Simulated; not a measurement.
# Rh2Te4, PBE: a self-consistent calculation at fixed positions

Program: an electronic-structure code (development build), plane waves with its own PAW datasets. The cell is strained, with displaced atoms. It was generated, and needn't be a real material.

## Input

Lengths are in Å, energies in eV and positions fractional. Keys for the starting density, mixing and convergence are left out.

```yaml
crystal:
  lattice:
    - [3.844973, -0.08729, -5.495838]
    - [-2.075952, 3.46808, -0.056235]
    - [4.064662, -0.140285, 5.654489]
  atoms:
    - { symbol: Rh, position: [0.021902, 0.946584, 0.956492] }
    - { symbol: Rh, position: [0.501501, 0.017423, 0.528959] }
    - { symbol: Te, position: [0.124684, 0.638862, 0.323423] }
    - { symbol: Te, position: [0.565142, 0.619793, 0.771122] }
    - { symbol: Te, position: [0.442662, 0.333922, 0.151055] }
    - { symbol: Te, position: [0.959064, 0.278403, 0.697825] }
kpoints:
  mp_grid: { grid: [3, 5, 3], shift: [0.0, 0.5, 0.0] }
magnetization:
  spin_polarized: false
scf:
  occupations: { method: fermi_dirac }
  lower_state_search: "off"
hamiltonian:
  pseudopotentials: { kind: paw }
  xc: pbe
basis:
  ecutwfc: 420
```

## Result

- Free energy: -40724.3141 eV per cell, -6787.3857 eV per atom (its zero depends on the PAW datasets)
- Energy extrapolated to zero smearing: -40724.2591 eV per cell
- Valence electrons: 98
- k-points at the start of the run: 23
- Spin: not polarised

Electrons near each atom are the smooth valence density's integral over a sphere (radii in Å: Rh 1.40, Te 1.40). The spheres may overlap, only waves up to 11 Å⁻¹ are summed, and the values aren't ionic charges.

| Atom | Electrons |
|---|---|
| Rh 1 | 16.59 |
| Rh 2 | 16.97 |
| Te 3 | 14.39 |
| Te 4 | 14.34 |
| Te 5 | 14.11 |
| Te 6 | 14.20 |

Long-wave Fourier components of the smooth valence density, as its integral over the cell times exp(-iG·r), in electrons:

| h k l | d, Å | Re | Im |
|---|---|---|---|
| 0 0 1 | 5.797 | -1.01 | 9.81 |
| 1 0 0 | 5.649 | -2.50 | -7.33 |
| 1 0 -1 | 5.572 | 31.4 | -4.07 |
| 0 1 -1 | 3.830 | -3.17 | -6.04 |
| 1 -1 0 | 3.764 | 1.97 | -1.21 |
| 1 -1 1 | 3.504 | 17.1 | -1.02 |
| 0 1 0 | 3.407 | 1.73 | -1.53 |
| 1 0 1 | 3.334 | -5.94 | 1.54 |
| 1 0 -2 | 3.286 | -4.78 | -18.0 |
| 2 0 -1 | 3.205 | 1.89 | -10.9 |
| 0 1 -2 | 3.020 | 54.8 | 0.96 |
| 1 1 -1 | 2.917 | -10.6 | 0.53 |
| 2 -1 0 | 2.915 | -11.6 | 11.4 |
| 0 0 2 | 2.899 | -5.76 | -2.79 |

This state isn't known to be the ground state.
